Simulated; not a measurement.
# S, r2SCAN: a self-consistent calculation at fixed positions

Program: an electronic-structure code (development build), plane waves with its own PAW datasets. The system is an isolated atom, molecule or cluster in a periodic box.

## Input

Lengths are in Å, energies in eV and positions fractional. Keys for the starting density, mixing and convergence are left out.

```yaml
crystal:
  lattice:
    - [8.39642, 0.0, 0.0]
    - [0.0, 8.910487, 0.0]
    - [0.0, 0.0, 8.707973]
  atoms:
    - { symbol: S, position: [0.5, 0.5, 0.5], spin: 2.0 }
kpoints:
  mp_grid: { grid: [1, 1, 1], shift: [0.0, 0.0, 0.0] }
magnetization:
  spin_polarized: true
scf:
  occupations: { method: fermi_dirac }
hamiltonian:
  pseudopotentials: { kind: paw }
  xc: r2scan
basis:
  ecutwfc: 500
```

## Result

- Free energy: -902.8614 eV per cell, -902.8614 eV per atom (its zero depends on the PAW datasets)
- Energy extrapolated to zero smearing: -902.8597 eV per cell
- Valence electrons: 6
- k-points at the start of the run: 1 (the crystal's symmetry wasn't imposed)
- Spin: collinear
- Total spin moment of the cell: about 2.0 μB

Electrons near each atom are the smooth valence density's integral over a sphere (radii in Å: S 1.32). The spheres may overlap, only waves up to 11 Å⁻¹ are summed, and the values aren't ionic charges. The spin moments are the program's own, from other spheres that don't overlap.

| Atom | Electrons | Spin moment, μB |
|---|---|---|
| S 1 | 4.71 | 2.00 |

Long-wave Fourier components of the smooth valence density, as its integral over the cell times exp(-iG·r), in electrons:

| h k l | d, Å | Re | Im |
|---|---|---|---|
| 0 1 0 | 8.911 | -5.40 | 0.00 |
| 0 0 1 | 8.708 | -5.38 | 0.00 |
| 1 0 0 | 8.396 | -5.35 | 0.00 |
| 0 1 1 | 6.228 | 4.94 | 0.00 |
| 0 1 -1 | 6.228 | 4.77 | 0.00 |
| 1 1 0 | 6.111 | 4.90 | 0.00 |
| 1 -1 0 | 6.111 | 4.75 | 0.00 |
| 1 0 1 | 6.044 | 4.74 | 0.00 |
| 1 0 -1 | 6.044 | 4.88 | 0.00 |
| 1 1 1 | 5.002 | -4.42 | 0.00 |
| 1 1 -1 | 5.002 | -4.40 | 0.00 |
| 1 -1 1 | 5.002 | -4.13 | 0.00 |
| 1 -1 -1 | 5.002 | -4.41 | 0.00 |
| 0 2 0 | 4.455 | 3.97 | 0.00 |

This state isn't known to be the ground state.
